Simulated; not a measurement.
# CuO6SeBa2, r2SCAN: a self-consistent calculation at fixed positions

Program: an electronic-structure code (development build), plane waves with its own PAW datasets. The cell is a known structure type with other elements put in, then strained and with its atoms displaced. It was generated, and needn't be a real material.

## Input

Lengths are in Å, energies in eV and positions fractional. Keys for the starting density, mixing and convergence are left out.

```yaml
crystal:
  lattice:
    - [-0.121448, 5.769235, 0.068819]
    - [5.514843, -0.121448, 0.051286]
    - [2.657053, 2.770696, -4.205191]
  atoms:
    - { symbol: Cu, position: [0.996999, 0.01166, 0.033481] }
    - { symbol: O, position: [0.195312, 0.246431, 0.039845] }
    - { symbol: O, position: [0.30471, 0.766289, 0.007642] }
    - { symbol: O, position: [0.749736, 0.715537, 0.037612] }
    - { symbol: O, position: [0.724877, 0.260356, 0.997493] }
    - { symbol: Se, position: [0.481988, 0.504709, 0.030468] }
    - { symbol: O, position: [0.265401, 0.24776, 0.466035] }
    - { symbol: O, position: [0.726214, 0.684723, 0.565061] }
    - { symbol: Ba, position: [0.735904, 0.24144, 0.513946] }
    - { symbol: Ba, position: [0.220831, 0.765163, 0.501] }
kpoints:
  mp_grid: { grid: [4, 4, 4], shift: [0.5, 0.0, 0.5] }
magnetization:
  spin_polarized: false
scf:
  occupations: { method: methfessel_paxton, width: 0.174 }
  lower_state_search: "off"
hamiltonian:
  pseudopotentials: { kind: paw }
  xc: r2scan
basis:
  ecutwfc: 500
```

## Result

- Free energy: -27449.9001 eV per cell, -2744.9900 eV per atom (its zero depends on the PAW datasets)
- Energy extrapolated to zero smearing: -27449.9000 eV per cell
- Valence electrons: 91
- k-points at the start of the run: 32
- Spin: not polarised

Electrons near each atom are the smooth valence density's integral over a sphere (radii in Å: Cu 1.40, O 0.95, Se 1.40, Ba 1.40). The spheres may overlap, only waves up to 11 Å⁻¹ are summed, and the values aren't ionic charges.

| Atom | Electrons |
|---|---|
| Cu 1 | 18.92 |
| O 2 | 5.73 |
| O 3 | 5.73 |
| O 4 | 5.66 |
| O 5 | 5.61 |
| Se 6 | 16.04 |
| O 7 | 5.67 |
| O 8 | 5.62 |
| Ba 9 | 7.42 |
| Ba 10 | 7.41 |

Long-wave Fourier components of the smooth valence density, as its integral over the cell times exp(-iG·r), in electrons:

| h k l | d, Å | Re | Im |
|---|---|---|---|
| 1 0 0 | 4.832 | 2.09 | -0.48 |
| 1 0 1 | 4.721 | -0.96 | -1.88 |
| 0 1 0 | 4.670 | 1.58 | -1.49 |
| 0 1 1 | 4.588 | 1.12 | -1.91 |
| 0 0 1 | 4.264 | 27.7 | -6.99 |
| 1 -1 0 | 4.072 | 27.7 | 0.29 |
| 1 1 1 | 3.899 | 26.5 | -7.09 |
| 1 -1 -1 | 2.950 | 20.8 | 12.2 |
| 1 -1 1 | 2.940 | 22.9 | -0.59 |
| 1 1 0 | 2.922 | 22.7 | -5.21 |
| 2 0 1 | 2.882 | 23.4 | -0.41 |
| 1 1 2 | 2.834 | 19.5 | -9.67 |
| 0 2 1 | 2.755 | 19.7 | -3.57 |
| 1 0 -1 | 2.575 | 6.89 | 1.29 |

This state isn't known to be the ground state.
